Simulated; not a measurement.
# O3VCu, PBE +U: a self-consistent calculation at fixed positions

Program: an electronic-structure code (development build), plane waves with its own PAW datasets. The cell matches entry 1526340 of the Crystallography Open Database, at 1.022 times its volume per atom.

## Input

Lengths are in Å, energies in eV and positions fractional. Keys for the starting density, mixing and convergence are left out.

```yaml
crystal:
  lattice:
    - [4.99986589, 0.0, 0.0]
    - [2.39100463, 4.88713072, 0.0]
    - [-2.4233528, 1.15483548, 4.15924669]
  atoms:
    - { symbol: O, position: [0.3546, 0.2248, 0.9717] }
    - { symbol: V, position: [0.2087, 0.9368, 0.852] }
    - { symbol: O, position: [0.0112, 0.7636, 0.5628] }
    - { symbol: O, position: [0.2734, 0.7679, 0.2073] }
    - { symbol: Cu, position: [0.2214, 0.429, 0.3612] }
kpoints:
  mp_grid: { grid: [5, 4, 4], shift: [0.5, 0.0, 0.5] }
magnetization:
  spin_polarized: true
scf:
  occupations: { method: fermi_dirac }
hamiltonian:
  pseudopotentials: { kind: paw }
  xc: pbe
  hubbard:
    projectors: all-electron-ortho-atomic
    sites:
      - { species: Cu, l: d, u_eff: 4.95 }
      - { species: V, l: d, u_eff: 4.26 }
basis:
  ecutwfc: 420
```

## Result

- Free energy: -11230.6543 eV per cell, -2246.1309 eV per atom (its zero depends on the PAW datasets)
- Energy extrapolated to zero smearing: -11230.6210 eV per cell
- Valence electrons: 50
- k-points at the start of the run: 40
- Spin: collinear
- Total spin moment of the cell: about 0.0 μB

Electrons near each atom are the smooth valence density's integral over a sphere (radii in Å: O 0.95, V 1.40, Cu 1.40). The spheres may overlap, only waves up to 11 Å⁻¹ are summed, and the values aren't ionic charges. The spin moments are the program's own, from other spheres that don't overlap.

| Atom | Electrons | Spin moment, μB |
|---|---|---|
| O 1 | 5.40 | -0.49 |
| V 2 | 12.65 | 1.08 |
| O 3 | 5.50 | -0.46 |
| O 4 | 5.52 | -0.40 |
| Cu 5 | 17.97 | -0.18 |

Long-wave Fourier components of the smooth valence density, as the integral over the cell of the density times exp(-iG·r), in electrons:

| h k l | d, Å | Re | Im |
|---|---|---|---|
| 0 1 0 | 4.709 | -3.72 | 2.24 |
| 0 0 1 | 4.159 | -2.81 | -6.76 |
| 1 0 -1 | 4.119 | 0.28 | -2.52 |
| 1 1 0 | 4.119 | -2.28 | 11.8 |
| 1 0 0 | 3.773 | 6.42 | -33.8 |
| 1 1 -1 | 3.652 | -6.39 | -21.4 |
| 0 1 1 | 3.637 | 10.4 | 15.5 |
| 0 1 -1 | 2.771 | 16.8 | -16.4 |
| 1 -1 -1 | 2.741 | -20.1 | -13.2 |
| 1 2 0 | 2.693 | 17.6 | -1.56 |
| 1 1 1 | 2.511 | 14.8 | -6.80 |
| 2 1 -1 | 2.499 | -13.2 | -4.31 |
| 1 0 -2 | 2.475 | -18.3 | 3.55 |
| 1 -1 0 | 2.413 | 1.40 | -0.55 |

This state isn't known to be the ground state.
